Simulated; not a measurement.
# Cu2Si2Sr, r2SCAN: a self-consistent calculation at fixed positions

Program: an electronic-structure code (development build), plane waves with its own PAW datasets. The cell is strained, with displaced atoms. It was generated, and needn't be a real material.

## Input

Lengths are in Å, energies in eV and positions fractional. Keys for the starting density, mixing and convergence are left out.

```yaml
crystal:
  lattice:
    - [0.014782, 4.239165, 0.041326]
    - [4.184478, 0.014782, -0.167956]
    - [2.299578, 2.077776, -5.117665]
  atoms:
    - { symbol: Cu, position: [0.734738, 0.264024, 0.495111] }
    - { symbol: Cu, position: [0.257502, 0.747004, 0.484828] }
    - { symbol: Si, position: [0.374904, 0.378851, 0.22872] }
    - { symbol: Si, position: [0.624693, 0.598885, 0.783783] }
    - { symbol: Sr, position: [0.963885, 0.00993, 0.988849] }
kpoints:
  mp_grid: { grid: [5, 5, 4], shift: [0.5, 0.0, 0.5] }
magnetization:
  spin_polarized: false
scf:
  occupations: { method: gaussian, width: 0.0605 }
  lower_state_search: "off"
hamiltonian:
  pseudopotentials: { kind: paw }
  xc: r2scan
basis:
  ecutwfc: 500
```

## Result

- Free energy: -18097.0263 eV per cell, -3619.4053 eV per atom (its zero depends on the PAW datasets)
- Energy extrapolated to zero smearing: -18097.0251 eV per cell
- Valence electrons: 56
- k-points at the start of the run: 50
- Spin: not polarised

Electrons near each atom are the smooth valence density's integral over a sphere (radii in Å: Cu 1.40, Si 1.40, Sr 1.40). The spheres may overlap, only waves up to 11 Å⁻¹ are summed, and the values aren't ionic charges.

| Atom | Electrons |
|---|---|
| Cu 1 | 18.56 |
| Cu 2 | 18.58 |
| Si 3 | 3.55 |
| Si 4 | 3.50 |
| Sr 5 | 8.15 |

Long-wave Fourier components of the smooth valence density, as the integral over the cell of the density times exp(-iG·r), in electrons:

| h k l | d, Å | Re | Im |
|---|---|---|---|
| 0 0 1 | 5.042 | -26.0 | -1.69 |
| 0 1 1 | 3.970 | 5.91 | 0.03 |
| 1 0 0 | 3.935 | 0.86 | 1.33 |
| 1 0 1 | 3.880 | 3.89 | 2.01 |
| 0 1 0 | 3.753 | 1.37 | -0.50 |
| 1 1 1 | 2.986 | -22.5 | -0.41 |
| 1 -1 0 | 2.962 | -22.3 | -0.58 |
| 0 1 2 | 2.726 | 1.57 | 0.02 |
| 1 0 -1 | 2.659 | 7.54 | 0.53 |
| 1 -1 -1 | 2.636 | 30.9 | 0.73 |
| 1 1 2 | 2.619 | 31.0 | 4.29 |
| 1 0 2 | 2.608 | 3.90 | 1.30 |
| 1 1 0 | 2.522 | 30.4 | 0.32 |
| 0 1 -1 | 2.522 | 4.63 | -0.47 |

This state isn't known to be the ground state.
